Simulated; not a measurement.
# Nd2As4Cu2, a composed functional: a self-consistent calculation at fixed positions

Program: an electronic-structure code (development build), plane waves with its own PAW datasets. The cell is a known structure type with other elements put in, at an estimated volume. It was generated, and needn't be a real material.

## Input

Lengths are in Å, energies in eV and positions fractional. Keys for the starting density, mixing and convergence are left out.

```yaml
crystal:
  lattice:
    - [4.039643, 0.0, 0.0]
    - [0.0, 4.039643, 0.0]
    - [0.0, 0.0, 9.480895]
  atoms:
    - { symbol: Nd, position: [0.25, 0.25, 0.2518] }
    - { symbol: Nd, position: [0.75, 0.75, 0.7482] }
    - { symbol: As, position: [0.25, 0.25, 0.6561] }
    - { symbol: As, position: [0.75, 0.75, 0.3439] }
    - { symbol: As, position: [0.75, 0.25, 0.5] }
    - { symbol: As, position: [0.25, 0.75, 0.5] }
    - { symbol: Cu, position: [0.75, 0.25, 0.0] }
    - { symbol: Cu, position: [0.25, 0.75, 0.0] }
kpoints:
  mp_grid: { grid: [5, 5, 2], shift: [0.5, 0.5, 0.0] }
magnetization:
  spin_polarized: false
scf:
  occupations: { method: fermi_dirac }
  lower_state_search: "off"
hamiltonian:
  pseudopotentials: { kind: paw }
  xc: { exchange: { rpbe: 0.7, rpw86: 0.3 }, correlation: pbe }
basis:
  ecutwfc: 420
```

## Result

- Free energy: -47461.0763 eV per cell, -5932.6345 eV per atom (its zero depends on the PAW datasets)
- Energy extrapolated to zero smearing: -47460.5374 eV per cell
- Valence electrons: 126
- k-points at the start of the run: 12
- Spin: not polarised

Electrons near each atom are the smooth valence density's integral over a sphere (radii in Å: Nd 1.40, As 1.40, Cu 1.40). The spheres may overlap, only waves up to 11 Å⁻¹ are summed, and the values aren't ionic charges.

| Atom | Electrons |
|---|---|
| Nd 1 | 11.65 |
| Nd 2 | 11.65 |
| As 3 | 14.41 |
| As 4 | 14.41 |
| As 5 | 14.42 |
| As 6 | 14.42 |
| Cu 7 | 18.15 |
| Cu 8 | 18.15 |

Long-wave Fourier components of the smooth valence density, as its integral over the cell times exp(-iG·r), in electrons:

| h k l | d, Å | Re | Im |
|---|---|---|---|
| 0 0 1 | 9.481 | -7.87 | 0.00 |
| 0 0 2 | 4.740 | 29.3 | 0.00 |
| 0 1 1 | 3.716 | 2.41 | 0.00 |
| 0 1 -1 | 3.716 | -2.41 | 0.00 |
| 1 0 1 | 3.716 | 2.41 | 0.00 |
| 1 0 -1 | 3.716 | -2.41 | 0.00 |
| 0 0 3 | 3.160 | 30.2 | 0.00 |
| 0 1 2 | 3.075 | -18.3 | 0.00 |
| 0 1 -2 | 3.075 | 18.3 | 0.00 |
| 1 0 2 | 3.075 | -18.3 | 0.00 |
| 1 0 -2 | 3.075 | 18.3 | 0.00 |
| 1 1 0 | 2.857 | 16.1 | 0.00 |
| 1 -1 0 | 2.857 | -16.1 | 0.00 |
| 1 1 1 | 2.735 | 19.6 | 0.00 |

This state isn't known to be the ground state.
